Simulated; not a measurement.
# Ag6Sb4Rb2, a composed functional: a self-consistent calculation at fixed positions

Program: an electronic-structure code (development build), plane waves with its own PAW datasets. The cell is a known structure type with other elements put in, then strained and with its atoms displaced. It was generated, and needn't be a real material.

## Input

Lengths are in Å, energies in eV and positions fractional. Keys for the starting density, mixing and convergence are left out.

```yaml
crystal:
  lattice:
    - [-0.032862, 4.442056, 0.036588]
    - [8.20079, -2.283471, -0.134288]
    - [3.457778, -0.092367, -8.168709]
  atoms:
    - { symbol: Ag, position: [0.677904, 0.379031, 0.548725] }
    - { symbol: Ag, position: [0.30808, 0.61383, 0.459588] }
    - { symbol: Sb, position: [0.515038, 0.040724, 0.772402] }
    - { symbol: Sb, position: [0.485635, 0.963364, 0.22572] }
    - { symbol: Sb, position: [0.193688, 0.399778, 0.297315] }
    - { symbol: Sb, position: [0.783355, 0.594261, 0.699872] }
    - { symbol: Ag, position: [0.065541, 0.118596, 0.592954] }
    - { symbol: Ag, position: [0.941579, 0.876272, 0.408395] }
    - { symbol: Rb, position: [0.135311, 0.265652, 0.951369] }
    - { symbol: Rb, position: [0.870116, 0.733174, 0.047962] }
    - { symbol: Ag, position: [0.579506, 0.174647, 0.375475] }
    - { symbol: Ag, position: [0.415404, 0.821236, 0.62256] }
kpoints:
  mp_grid: { grid: [4, 3, 3], shift: [0.5, 0.0, 0.0] }
magnetization:
  spin_polarized: false
scf:
  occupations: { method: fermi_dirac }
  lower_state_search: "off"
hamiltonian:
  pseudopotentials: { kind: paw }
  xc: { exchange: r2scan, correlation: pbesol }
basis:
  ecutwfc: 500
```

## Result

- Free energy: -78278.3943 eV per cell, -6523.1995 eV per atom (its zero depends on the PAW datasets)
- Energy extrapolated to zero smearing: -78278.2913 eV per cell
- Valence electrons: 192
- k-points at the start of the run: 18
- Spin: not polarised

Electrons near each atom are the smooth valence density's integral over a sphere (radii in Å: Ag 1.40, Sb 1.40, Rb 1.40). The spheres may overlap, only waves up to 11 Å⁻¹ are summed, and the values aren't ionic charges.

| Atom | Electrons |
|---|---|
| Ag 1 | 18.25 |
| Ag 2 | 18.22 |
| Sb 3 | 13.28 |
| Sb 4 | 13.27 |
| Sb 5 | 13.20 |
| Sb 6 | 13.23 |
| Ag 7 | 18.25 |
| Ag 8 | 18.25 |
| Rb 9 | 7.51 |
| Rb 10 | 7.51 |
| Ag 11 | 18.27 |
| Ag 12 | 18.26 |

Long-wave Fourier components of the smooth valence density, as its integral over the cell times exp(-iG·r), in electrons:

| h k l | d, Å | Re | Im |
|---|---|---|---|
| 0 0 1 | 8.118 | -78.8 | 0.85 |
| 0 1 0 | 7.492 | 17.7 | -0.73 |
| 0 1 1 | 7.116 | -4.43 | -1.12 |
| 0 1 -1 | 4.651 | 6.82 | 0.45 |
| 0 1 2 | 4.384 | -4.23 | 2.43 |
| 1 -1 0 | 4.267 | -14.0 | -1.40 |
| 1 0 0 | 4.250 | -18.8 | -1.24 |
| 0 2 1 | 4.084 | 19.6 | 0.55 |
| 0 0 2 | 4.059 | 8.11 | -1.95 |
| 1 -1 -1 | 3.997 | -5.12 | -0.65 |
| 1 0 1 | 3.928 | -1.50 | -0.74 |
| 0 2 0 | 3.746 | 1.97 | -0.56 |
| 1 0 -1 | 3.621 | 18.1 | 2.87 |
| 1 -1 1 | 3.589 | 14.8 | 2.10 |

This state isn't known to be the ground state.
